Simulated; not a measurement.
# Cu2Rh2S4, PBEsol with spin-orbit coupling: a self-consistent calculation at fixed positions

Program: an electronic-structure code (development build), plane waves with its own PAW datasets. The cell is a known structure type with other elements put in, then strained and with its atoms displaced. It was generated, and needn't be a real material.

## Input

Lengths are in Å, energies in eV and positions fractional. Keys for the starting density, mixing and convergence are left out.

```yaml
crystal:
  lattice:
    - [0.020899, 5.218118, 0.048288]
    - [5.323599, 0.020899, 0.100563]
    - [2.57316, 2.571928, -5.116832]
  atoms:
    - { symbol: Cu, position: [0.9644, 0.010877, 0.043902], spin: 1, spin_axis: [0.40985, 0.40965, -0.81499] }
    - { symbol: Cu, position: [0.741543, 0.212155, 0.526719], spin: 1, spin_axis: [0.40985, 0.40965, -0.81499] }
    - { symbol: Rh, position: [0.493049, 0.496171, 0.992627], spin: 1, spin_axis: [0.40985, 0.40965, -0.81499] }
    - { symbol: Rh, position: [0.271865, 0.783928, 0.477209], spin: 1, spin_axis: [0.40985, 0.40965, -0.81499] }
    - { symbol: S, position: [0.32929, 0.37029, 0.759566] }
    - { symbol: S, position: [0.640166, 0.178771, 0.224067] }
    - { symbol: S, position: [0.899327, 0.802724, 0.763958] }
    - { symbol: S, position: [0.132395, 0.673127, 0.219798] }
kpoints:
  mp_grid: { grid: [4, 4, 4], shift: [0.5, 0.0, 0.0] }
magnetization:
  noncollinear: true
  spin_orbit: true
scf:
  occupations: { method: fermi_dirac }
hamiltonian:
  pseudopotentials: { kind: paw_fr }
  xc: pbesol
basis:
  ecutwfc: 420
```

## Result

- Free energy: -29399.6403 eV per cell, -3674.9550 eV per atom (its zero depends on the PAW datasets)
- Energy extrapolated to zero smearing: -29399.5425 eV per cell
- Valence electrons: 96
- k-points at the start of the run: 64
- Spin: spinor wavefunctions, with every site's spin moment under 0.01 μB

Electrons near each atom are the smooth valence density's integral over a sphere (radii in Å: Cu 1.40, Rh 1.40, S 1.32). The spheres may overlap, only waves up to 11 Å⁻¹ are summed, and the values aren't ionic charges.

| Atom | Electrons |
|---|---|
| Cu 1 | 19.13 |
| Cu 2 | 18.43 |
| Rh 3 | 16.67 |
| Rh 4 | 16.57 |
| S 5 | 5.50 |
| S 6 | 5.87 |
| S 7 | 5.69 |
| S 8 | 5.57 |

Long-wave Fourier components of the smooth valence density, as its integral over the cell times exp(-iG·r), in electrons:

| h k l | d, Å | Re | Im |
|---|---|---|---|
| 0 0 1 | 5.188 | 1.95 | -3.09 |
| 0 1 0 | 4.809 | 8.12 | -3.41 |
| 1 0 0 | 4.696 | 1.34 | 5.13 |
| 0 1 1 | 4.663 | -1.20 | -4.79 |
| 1 0 1 | 4.628 | 2.67 | -3.87 |
| 1 1 1 | 3.739 | 0.24 | -3.04 |
| 1 -1 0 | 3.712 | -0.91 | 3.89 |
| 1 1 0 | 3.092 | 50.1 | 13.6 |
| 1 -1 1 | 3.038 | 48.5 | 7.60 |
| 1 -1 -1 | 2.999 | 47.9 | -3.17 |
| 1 1 2 | 2.978 | 49.4 | -15.3 |
| 0 1 -1 | 2.951 | -5.17 | 7.58 |
| 1 0 -1 | 2.907 | 7.53 | 2.15 |
| 1 0 2 | 2.859 | 7.91 | -1.76 |

This state isn't known to be the ground state.
